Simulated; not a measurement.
# TeSr, PBEsol with spin-orbit coupling: a self-consistent calculation at fixed positions

Program: an electronic-structure code (development build), plane waves with its own PAW datasets. The cell is a crystal's, with a point defect. It was generated, and needn't be a real material.

## Input

Lengths are in Å, energies in eV and positions fractional. Keys for the starting density, mixing and convergence are left out.

```yaml
crystal:
  lattice:
    - [-0.117304, 3.167265, 3.276935]
    - [2.982174, 0.014199, 3.145432]
    - [3.047374, 3.100963, -0.051001]
  atoms:
    - { symbol: Te, position: [0.05628, 0.126936, 0.805511] }
    - { symbol: Sr, position: [0.509879, 0.537199, 0.438672] }
kpoints:
  mp_grid: { grid: [5, 5, 5], shift: [0.0, 0.0, 0.5] }
magnetization:
  noncollinear: true
  spin_orbit: true
scf:
  occupations: { method: cold, width: 0.0672 }
hamiltonian:
  pseudopotentials: { kind: paw_fr }
  xc: pbesol
basis:
  ecutwfc: 420
```

## Result

- Free energy: -10399.6386 eV per cell, -5199.8193 eV per atom (its zero depends on the PAW datasets)
- Energy extrapolated to zero smearing: -10399.6386 eV per cell
- Valence electrons: 26
- k-points at the start of the run: 63
- Spin: spinor wavefunctions, with every site's spin moment under 0.01 μB

Electrons near each atom are the smooth valence density's integral over a sphere (radii in Å: Te 1.40, Sr 1.40). The spheres may overlap, only waves up to 11 Å⁻¹ are summed, and the values aren't ionic charges.

| Atom | Electrons |
|---|---|
| Te 1 | 14.37 |
| Sr 2 | 8.20 |

Long-wave Fourier components of the smooth valence density, as its integral over the cell times exp(-iG·r), in electrons:

| h k l | d, Å | Re | Im |
|---|---|---|---|
| 1 0 0 | 3.750 | 4.75 | -3.54 |
| 0 0 1 | 3.647 | -1.52 | 8.25 |
| 1 1 1 | 3.568 | 5.29 | 0.27 |
| 0 1 0 | 3.550 | 2.15 | -6.47 |
| 1 1 0 | 3.232 | 8.90 | -10.7 |
| 1 0 1 | 3.126 | 10.9 | 9.04 |
| 0 1 1 | 3.069 | 13.5 | 4.71 |
| 1 0 -1 | 2.292 | 2.76 | -8.42 |
| 2 1 1 | 2.275 | 9.77 | -1.87 |
| 0 1 -1 | 2.220 | -0.57 | -7.84 |
| 1 -1 0 | 2.208 | 8.93 | 3.38 |
| 1 1 2 | 2.173 | 4.30 | 7.65 |
| 1 2 1 | 2.164 | 7.66 | -4.77 |
| 2 1 0 | 1.983 | -1.77 | -5.00 |

This state isn't known to be the ground state.
